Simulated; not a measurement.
# Cu2O4Cr2, PBE +U: a self-consistent calculation at fixed positions

Program: an electronic-structure code (development build), plane waves with its own PAW datasets. The cell matches entry 8104065 of the Crystallography Open Database, at 1.040 times its volume per atom.

## Input

Lengths are in Å, energies in eV and positions fractional. Keys for the starting density, mixing and convergence are left out.

```yaml
crystal:
  lattice:
    - [3.01285042, 0.0, 0.0]
    - [-1.50642521, 2.60920546, 0.0]
    - [0.0, 0.0, 11.54892227]
  atoms:
    - { symbol: Cu, position: [0.3333, 0.6667, 0.25], spin: 1.0 }
    - { symbol: Cu, position: [0.6666, 0.3333, 0.75], spin: -1.0 }
    - { symbol: O, position: [0.3333, 0.6667, 0.0881] }
    - { symbol: O, position: [0.6666, 0.3333, 0.5881] }
    - { symbol: O, position: [0.3333, 0.6667, 0.4119] }
    - { symbol: O, position: [0.6667, 0.3334, 0.9119] }
    - { symbol: Cr, position: [0.0, 0.0, 0.0], spin: 3.0 }
    - { symbol: Cr, position: [0.0, 0.0, 0.5], spin: -3.0 }
kpoints:
  mp_grid: { grid: [7, 7, 2], shift: [0.0, 0.0, 0.0] }
magnetization:
  spin_polarized: true
scf:
  occupations: { method: fermi_dirac, width: 0.0307 }
hamiltonian:
  pseudopotentials: { kind: paw }
  xc: pbe
  hubbard:
    projectors: all-electron-ortho-atomic
    sites:
      - { species: Cr, l: d, u_eff: 2.32 }
      - { species: Cu, l: d, u_eff: 4.46 }
basis:
  ecutwfc: 420
```

## Result

- Free energy: -22273.2540 eV per cell, -2784.1567 eV per atom (its zero depends on the PAW datasets)
- Energy extrapolated to zero smearing: -22273.2540 eV per cell
- Valence electrons: 90
- k-points at the start of the run: 50
- Spin: collinear
- Total spin moment of the cell: about 0.0 μB

Electrons near each atom are the smooth valence density's integral over a sphere (radii in Å: Cu 1.40, O 0.95, Cr 1.40). The spheres may overlap, only waves up to 11 Å⁻¹ are summed, and the values aren't ionic charges. The spin moments are the program's own, from other spheres that don't overlap.

| Atom | Electrons | Spin moment, μB |
|---|---|---|
| Cu 1 | 18.83 | 0.00 |
| Cu 2 | 18.83 | 0.00 |
| O 3 | 5.75 | -0.03 |
| O 4 | 5.75 | 0.03 |
| O 5 | 5.75 | 0.03 |
| O 6 | 5.75 | -0.03 |
| Cr 7 | 13.89 | 2.49 |
| Cr 8 | 13.89 | -2.49 |

Long-wave Fourier components of the smooth valence density, as its integral over the cell times exp(-iG·r), in electrons:

| h k l | d, Å | Re | Im |
|---|---|---|---|
| 0 0 2 | 5.774 | -0.57 | 0.00 |
| 0 0 4 | 2.887 | 36.3 | 0.00 |
| 0 1 0 | 2.609 | -4.81 | 0.00 |
| 1 0 0 | 2.609 | -4.81 | -0.01 |
| 1 -1 0 | 2.609 | -4.81 | -0.01 |
| 0 1 1 | 2.545 | 30.4 | 0.00 |
| 0 1 -1 | 2.545 | -30.4 | 0.00 |
| 1 0 1 | 2.545 | -30.4 | -0.01 |
| 1 0 -1 | 2.545 | 30.4 | 0.01 |
| 1 -1 1 | 2.545 | 30.4 | 0.01 |
| 1 -1 -1 | 2.545 | -30.4 | -0.01 |
| 0 1 2 | 2.378 | 25.2 | 0.00 |
| 0 1 -2 | 2.378 | 25.2 | 0.00 |
| 1 0 2 | 2.378 | 25.2 | 0.01 |

This state isn't known to be the ground state.
